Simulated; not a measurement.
# MnNbF6, PBE: a self-consistent calculation at fixed positions

Program: an electronic-structure code (development build), plane waves with its own PAW datasets. The cell is disordered. It was generated, and needn't be a real material.

## Input

Lengths are in Å, energies in eV and positions fractional. Keys for the starting density, mixing and convergence are left out.

```yaml
crystal:
  lattice:
    - [4.464625, 0.114715, -0.912253]
    - [-0.459982, 4.880674, -0.585488]
    - [-0.371536, 0.463096, 6.049818]
  atoms:
    - { symbol: Mn, position: [0.820808, 0.990363, 0.871718] }
    - { symbol: Nb, position: [0.638317, 0.465914, 0.445182] }
    - { symbol: F, position: [0.085718, 0.493688, 0.884022] }
    - { symbol: F, position: [0.172831, 0.825433, 0.533645] }
    - { symbol: F, position: [0.199287, 0.222375, 0.653198] }
    - { symbol: F, position: [0.076689, 0.142246, 0.309004] }
    - { symbol: F, position: [0.392375, 0.864025, 0.086681] }
    - { symbol: F, position: [0.06085, 0.645221, 0.195331] }
kpoints:
  mp_grid: { grid: [4, 4, 3], shift: [0.5, 0.5, 0.0] }
magnetization:
  spin_polarized: false
scf:
  occupations: { method: fermi_dirac }
  lower_state_search: "off"
hamiltonian:
  pseudopotentials: { kind: paw }
  xc: pbe
basis:
  ecutwfc: 420
```

## Result

- Free energy: -13283.1873 eV per cell, -1660.3984 eV per atom (its zero depends on the PAW datasets)
- Energy extrapolated to zero smearing: -13282.8654 eV per cell
- Valence electrons: 70
- k-points at the start of the run: 24
- Spin: not polarised

Electrons near each atom are the smooth valence density's integral over a sphere (radii in Å: Mn 1.40, Nb 1.40, F 0.96). The spheres may overlap, only waves up to 11 Å⁻¹ are summed, and the values aren't ionic charges.

| Atom | Electrons |
|---|---|
| Mn 1 | 13.37 |
| Nb 2 | 10.39 |
| F 3 | 6.49 |
| F 4 | 6.50 |
| F 5 | 6.51 |
| F 6 | 6.53 |
| F 7 | 6.53 |
| F 8 | 6.50 |

Long-wave Fourier components of the smooth valence density, as the integral over the cell of the density times exp(-iG·r), in electrons:

| h k l | d, Å | Re | Im |
|---|---|---|---|
| 0 0 1 | 5.867 | -0.36 | 1.41 |
| 0 1 0 | 4.927 | 5.29 | 2.87 |
| 1 0 0 | 4.399 | 16.2 | -6.19 |
| 1 0 -1 | 4.060 | 8.76 | 1.32 |
| 0 1 -1 | 3.869 | 3.26 | 1.07 |
| 0 1 1 | 3.684 | 13.3 | 13.1 |
| 1 -1 0 | 3.373 | 0.85 | 2.81 |
| 1 1 0 | 3.196 | 4.49 | -0.15 |
| 1 -1 -1 | 3.157 | -0.70 | 11.6 |
| 1 0 1 | 3.150 | -0.43 | 7.13 |
| 1 1 -1 | 3.110 | 1.28 | 17.4 |
| 0 0 2 | 2.934 | 2.45 | 7.65 |
| 1 0 -2 | 2.798 | 7.92 | -5.10 |
| 1 -1 1 | 2.736 | -19.6 | 21.3 |

This state isn't known to be the ground state. Spin polarisation was switched off, and a magnetic state may lie much lower.
